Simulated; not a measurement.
# Ge2Mn6C2, PBE: a self-consistent calculation at fixed positions

Program: an electronic-structure code (development build), plane waves with its own PAW datasets. The cell is a slab in vacuum. It was generated, and needn't be a real material.

## Input

Lengths are in Å, energies in eV and positions fractional. Keys for the starting density, mixing and convergence are left out.

```yaml
crystal:
  lattice:
    - [4.024209, 0.0, 0.0]
    - [-0.037559, 4.034488, 0.0]
    - [0.0, 0.0, 23.07865608]
  atoms:
    - { symbol: Ge, position: [0.001647, 0.002112, 0.36830568] }
    - { symbol: Ge, position: [0.017845, 0.010189, 0.54202273] }
    - { symbol: Mn, position: [0.5169, 0.026692, 0.45427976] }
    - { symbol: Mn, position: [0.501237, 0.019074, 0.62862424] }
    - { symbol: Mn, position: [0.497367, 0.503243, 0.36988749] }
    - { symbol: Mn, position: [0.50416, 0.514329, 0.54382637] }
    - { symbol: Mn, position: [0.980422, 0.515328, 0.45739372] }
    - { symbol: Mn, position: [0.028677, 0.525441, 0.62933609] }
    - { symbol: C, position: [0.50136, 0.500046, 0.45482855] }
    - { symbol: C, position: [0.502287, 0.532643, 0.63169433] }
kpoints:
  mp_grid: { grid: [5, 5, 1], shift: [0.5, 0.5, 0.0] }
magnetization:
  spin_polarized: false
scf:
  occupations: { method: fermi_dirac }
hamiltonian:
  pseudopotentials: { kind: paw }
  xc: pbe
efield:
  axis: 3
  dipole_correction: true
basis:
  ecutwfc: 420
```

## Result

- Free energy: -32477.9571 eV per cell, -3247.7957 eV per atom (its zero depends on the PAW datasets)
- Energy extrapolated to zero smearing: -32477.5984 eV per cell
- Valence electrons: 126
- k-points at the start of the run: 13
- Spin: not polarised

Electrons near each atom are the smooth valence density's integral over a sphere (radii in Å: Ge 1.40, Mn 1.40, C 1.06). The spheres may overlap, only waves up to 11 Å⁻¹ are summed, and the values aren't ionic charges.

| Atom | Electrons |
|---|---|
| Ge 1 | 12.65 |
| Ge 2 | 12.75 |
| Mn 3 | 14.72 |
| Mn 4 | 14.53 |
| Mn 5 | 14.31 |
| Mn 6 | 14.64 |
| Mn 7 | 14.72 |
| Mn 8 | 14.57 |
| C 9 | 4.06 |
| C 10 | 3.90 |

Long-wave Fourier components of the smooth valence density, as its integral over the cell times exp(-iG·r), in electrons:

| h k l | d, Å | Re | Im |
|---|---|---|---|
| 0 0 1 | 23.079 | -103 | 1.82 |
| 0 0 2 | 11.539 | 48.3 | -1.92 |
| 0 0 3 | 7.693 | 5.30 | -0.32 |
| 0 0 4 | 5.770 | -30.1 | 3.91 |
| 0 0 5 | 4.616 | 20.8 | -6.91 |
| 0 1 0 | 4.035 | -7.70 | 0.69 |
| 1 0 0 | 4.024 | -8.01 | -0.48 |
| 0 1 1 | 3.974 | 5.29 | -1.69 |
| 0 1 -1 | 3.974 | 7.52 | 1.02 |
| 1 0 1 | 3.964 | 8.83 | -1.30 |
| 1 0 -1 | 3.964 | 4.32 | 0.94 |
| 0 0 6 | 3.846 | 5.27 | 7.68 |
| 0 1 2 | 3.808 | -1.63 | 0.86 |
| 0 1 -2 | 3.808 | -4.98 | -1.82 |

This state isn't known to be the ground state.
